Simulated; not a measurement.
# Tl3Gd3Pd3, a composed functional: a self-consistent calculation at fixed positions

Program: an electronic-structure code (development build), plane waves with its own PAW datasets. The cell is a known structure type with other elements put in, then strained and with its atoms displaced. It was generated, and needn't be a real material.

## Input

Lengths are in Å, energies in eV and positions fractional. Keys for the starting density, mixing and convergence are left out.

```yaml
crystal:
  lattice:
    - [7.810435, -0.029745, -0.091679]
    - [-3.930977, 6.797136, -0.040125]
    - [-0.043952, -0.047588, 3.822502]
  atoms:
    - { symbol: Tl, position: [0.232117, 0.989634, 0.948233] }
    - { symbol: Tl, position: [0.779797, 0.763253, 0.973572] }
    - { symbol: Tl, position: [0.987382, 0.219756, 0.00801] }
    - { symbol: Gd, position: [0.59732, 0.021066, 0.468997] }
    - { symbol: Gd, position: [0.43898, 0.423149, 0.460107] }
    - { symbol: Gd, position: [0.000994, 0.598458, 0.529803] }
    - { symbol: Pd, position: [0.309503, 0.630513, 0.943055] }
    - { symbol: Pd, position: [0.667236, 0.340023, 0.992787] }
    - { symbol: Pd, position: [0.967789, 0.995482, 0.550433] }
kpoints:
  mp_grid: { grid: [3, 3, 5], shift: [0.0, 0.5, 0.5] }
magnetization:
  spin_polarized: false
scf:
  occupations: { method: fermi_dirac }
  lower_state_search: "off"
hamiltonian:
  pseudopotentials: { kind: paw }
  xc:
    exchange: { pbe: { weight: 1.0, kappa: 0.972, mu: 0.1612 } }
    correlation: { pbe: { weight: 1.0, beta: 0.0887 } }
basis:
  ecutwfc: 420
```

## Result

- Free energy: -82518.2039 eV per cell, -9168.6893 eV per atom (its zero depends on the PAW datasets)
- Energy extrapolated to zero smearing: -82516.8914 eV per cell
- Valence electrons: 147
- k-points at the start of the run: 23
- Spin: not polarised

Electrons near each atom are the smooth valence density's integral over a sphere (radii in Å: Tl 1.40, Gd 1.40, Pd 1.40). The spheres may overlap, only waves up to 11 Å⁻¹ are summed, and the values aren't ionic charges.

| Atom | Electrons |
|---|---|
| Tl 1 | 11.44 |
| Tl 2 | 11.61 |
| Tl 3 | 11.54 |
| Gd 4 | 15.83 |
| Gd 5 | 15.85 |
| Gd 6 | 15.88 |
| Pd 7 | 17.23 |
| Pd 8 | 17.31 |
| Pd 9 | 17.80 |

Long-wave Fourier components of the smooth valence density, as its integral over the cell times exp(-iG·r), in electrons:

| h k l | d, Å | Re | Im |
|---|---|---|---|
| 1 -1 0 | 6.791 | 3.18 | -1.47 |
| 0 1 0 | 6.780 | -0.52 | -0.75 |
| 1 0 0 | 6.744 | 4.72 | 6.09 |
| 1 -2 0 | 3.926 | 13.6 | 7.33 |
| 2 -1 0 | 3.904 | 17.8 | 0.29 |
| 1 1 0 | 3.899 | 24.1 | 18.6 |
| 0 0 1 | 3.821 | 2.00 | 10.2 |
| 2 -2 0 | 3.395 | 10.9 | 3.46 |
| 0 2 0 | 3.390 | 20.7 | -5.52 |
| 1 0 -1 | 3.372 | -8.57 | -12.7 |
| 2 0 0 | 3.372 | 12.5 | 2.04 |
| 0 1 -1 | 3.365 | -2.09 | -3.45 |
| 1 -1 -1 | 3.341 | -6.72 | -1.08 |
| 1 -1 1 | 3.319 | -5.19 | -0.16 |

This state isn't known to be the ground state.
